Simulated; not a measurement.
# Ge2SiLi4, PBE: a self-consistent calculation at fixed positions

Program: an electronic-structure code (development build), plane waves with its own PAW datasets. The cell is a known structure type with other elements put in, at an estimated volume. It was generated, and needn't be a real material.

## Input

Lengths are in Å, energies in eV and positions fractional. Keys for the starting density, mixing and convergence are left out.

```yaml
crystal:
  lattice:
    - [4.633605, 0.0, 0.0]
    - [-2.316803, 4.012827, 0.0]
    - [-2.316803, 1.337609, 6.343841]
  atoms:
    - { symbol: Ge, position: [0.40695, 0.59305, 0.22085] }
    - { symbol: Ge, position: [0.26645, 0.73355, 0.79935] }
    - { symbol: Si, position: [0.1244, 0.8756, 0.3732] }
    - { symbol: Li, position: [0.836, 0.164, 0.508] }
    - { symbol: Li, position: [0.7006, 0.2994, 0.1018] }
    - { symbol: Li, position: [0.9967, 0.0033, 0.9901] }
    - { symbol: Li, position: [0.541, 0.459, 0.623] }
kpoints:
  mp_grid: { grid: [5, 5, 3], shift: [0.0, 0.0, 0.5] }
magnetization:
  spin_polarized: false
scf:
  occupations: { method: fermi_dirac }
  lower_state_search: "off"
hamiltonian:
  pseudopotentials: { kind: paw }
  xc: pbe
basis:
  ecutwfc: 420
```

## Result

- Free energy: -10045.5110 eV per cell, -1435.0730 eV per atom (its zero depends on the PAW datasets)
- Energy extrapolated to zero smearing: -10045.4853 eV per cell
- Valence electrons: 44
- k-points at the start of the run: 24
- Spin: not polarised

Electrons near each atom are the smooth valence density's integral over a sphere (radii in Å: Ge 1.40, Si 1.40, Li 1.40). The spheres may overlap, only waves up to 11 Å⁻¹ are summed, and the values aren't ionic charges.

| Atom | Electrons |
|---|---|
| Ge 1 | 12.82 |
| Ge 2 | 12.77 |
| Si 3 | 3.07 |
| Li 4 | 2.66 |
| Li 5 | 2.64 |
| Li 6 | 2.75 |
| Li 7 | 2.69 |

Long-wave Fourier components of the smooth valence density, as its integral over the cell times exp(-iG·r), in electrons:

| h k l | d, Å | Re | Im |
|---|---|---|---|
| 0 0 1 | 6.344 | 4.29 | -1.94 |
| 1 0 0 | 3.926 | -8.46 | -14.0 |
| 0 1 0 | 3.926 | -8.46 | 14.0 |
| 1 -1 -1 | 3.926 | -8.46 | 14.0 |
| 0 1 1 | 3.697 | -5.07 | 10.1 |
| 1 -1 0 | 3.697 | -5.08 | 10.1 |
| 1 0 -1 | 3.697 | -5.07 | -10.1 |
| 0 0 2 | 3.172 | -13.1 | -0.18 |
| 0 1 -1 | 3.067 | 3.47 | -1.82 |
| 1 0 1 | 3.067 | 3.47 | 1.82 |
| 1 -1 -2 | 3.067 | 3.47 | -1.82 |
| 0 1 2 | 2.762 | 4.12 | -9.11 |
| 1 -1 1 | 2.762 | 4.11 | -9.12 |
| 1 0 -2 | 2.762 | 4.12 | 9.11 |

This state isn't known to be the ground state.
